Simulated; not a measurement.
# Al4Li3O8, r2SCAN: a self-consistent calculation at fixed positions

Program: an electronic-structure code (development build), plane waves with its own PAW datasets. The cell is a crystal's, with a point defect. It was generated, and needn't be a real material.

## Input

Lengths are in Å, energies in eV and positions fractional. Keys for the starting density, mixing and convergence are left out.

```yaml
crystal:
  lattice:
    - [5.282041, -0.004204, -0.004268]
    - [-0.004204, 5.303769, -0.036038]
    - [-0.005197, -0.04388, 6.390315]
  atoms:
    - { symbol: Al, position: [0.135817, 0.204991, 0.002384] }
    - { symbol: Al, position: [0.346549, 0.687352, 0.215385] }
    - { symbol: Al, position: [0.819833, 0.829964, 0.521651] }
    - { symbol: Al, position: [0.648426, 0.303099, 0.737462] }
    - { symbol: Li, position: [0.680066, 0.324673, 0.261396] }
    - { symbol: Li, position: [0.20764, 0.214911, 0.488922] }
    - { symbol: Li, position: [0.310877, 0.697197, 0.758749] }
    - { symbol: O, position: [0.236287, 0.823154, 0.018795] }
    - { symbol: O, position: [0.660659, 0.75018, 0.26257] }
    - { symbol: O, position: [0.739086, 0.141472, 0.527635] }
    - { symbol: O, position: [0.312302, 0.28948, 0.75869] }
    - { symbol: O, position: [0.731048, 0.656495, 0.727108] }
    - { symbol: O, position: [0.162417, 0.772866, 0.497746] }
    - { symbol: O, position: [0.297268, 0.358954, 0.251418] }
    - { symbol: O, position: [0.832692, 0.211347, 0.983938] }
kpoints:
  mp_grid: { grid: [4, 4, 3], shift: [0.0, 0.0, 0.0] }
magnetization:
  spin_polarized: false
scf:
  occupations: { method: tetrahedron }
  lower_state_search: "off"
hamiltonian:
  pseudopotentials: { kind: paw }
  xc: r2scan
basis:
  ecutwfc: 500
```

## Result

- Free energy: -7342.6368 eV per cell, -489.5091 eV per atom (its zero depends on the PAW datasets)
- Valence electrons: 69
- k-points at the start of the run: 26
- Spin: not polarised

Electrons near each atom are the smooth valence density's integral over a sphere (radii in Å: Al 1.40, Li 1.40, O 0.95). The spheres may overlap, only waves up to 11 Å⁻¹ are summed, and the values aren't ionic charges.

| Atom | Electrons |
|---|---|
| Al 1 | 3.62 |
| Al 2 | 4.74 |
| Al 3 | 4.33 |
| Al 4 | 3.97 |
| Li 5 | 3.19 |
| Li 6 | 3.70 |
| Li 7 | 3.63 |
| O 8 | 5.83 |
| O 9 | 5.74 |
| O 10 | 5.93 |
| O 11 | 5.82 |
| O 12 | 5.76 |
| O 13 | 5.69 |
| O 14 | 5.81 |
| O 15 | 5.84 |

Long-wave Fourier components of the smooth valence density, as its integral over the cell times exp(-iG·r), in electrons:

| h k l | d, Å | Re | Im |
|---|---|---|---|
| 0 0 1 | 6.390 | -3.22 | 0.88 |
| 0 1 0 | 5.303 | -1.08 | -0.91 |
| 1 0 0 | 5.282 | -3.03 | -2.21 |
| 0 1 -1 | 4.109 | -2.26 | -1.98 |
| 1 0 -1 | 4.074 | 1.49 | -4.69 |
| 1 0 1 | 4.068 | -0.39 | -0.75 |
| 0 1 1 | 4.054 | 0.73 | -2.11 |
| 1 -1 0 | 3.745 | 2.36 | 2.47 |
| 1 1 0 | 3.740 | 5.93 | 2.55 |
| 1 -1 1 | 3.243 | 1.44 | 1.28 |
| 1 1 -1 | 3.243 | 2.88 | -7.31 |
| 1 -1 -1 | 3.219 | -6.88 | 1.99 |
| 1 1 1 | 3.212 | 4.34 | -7.62 |
| 0 0 2 | 3.195 | -2.00 | -1.48 |

This state isn't known to be the ground state.
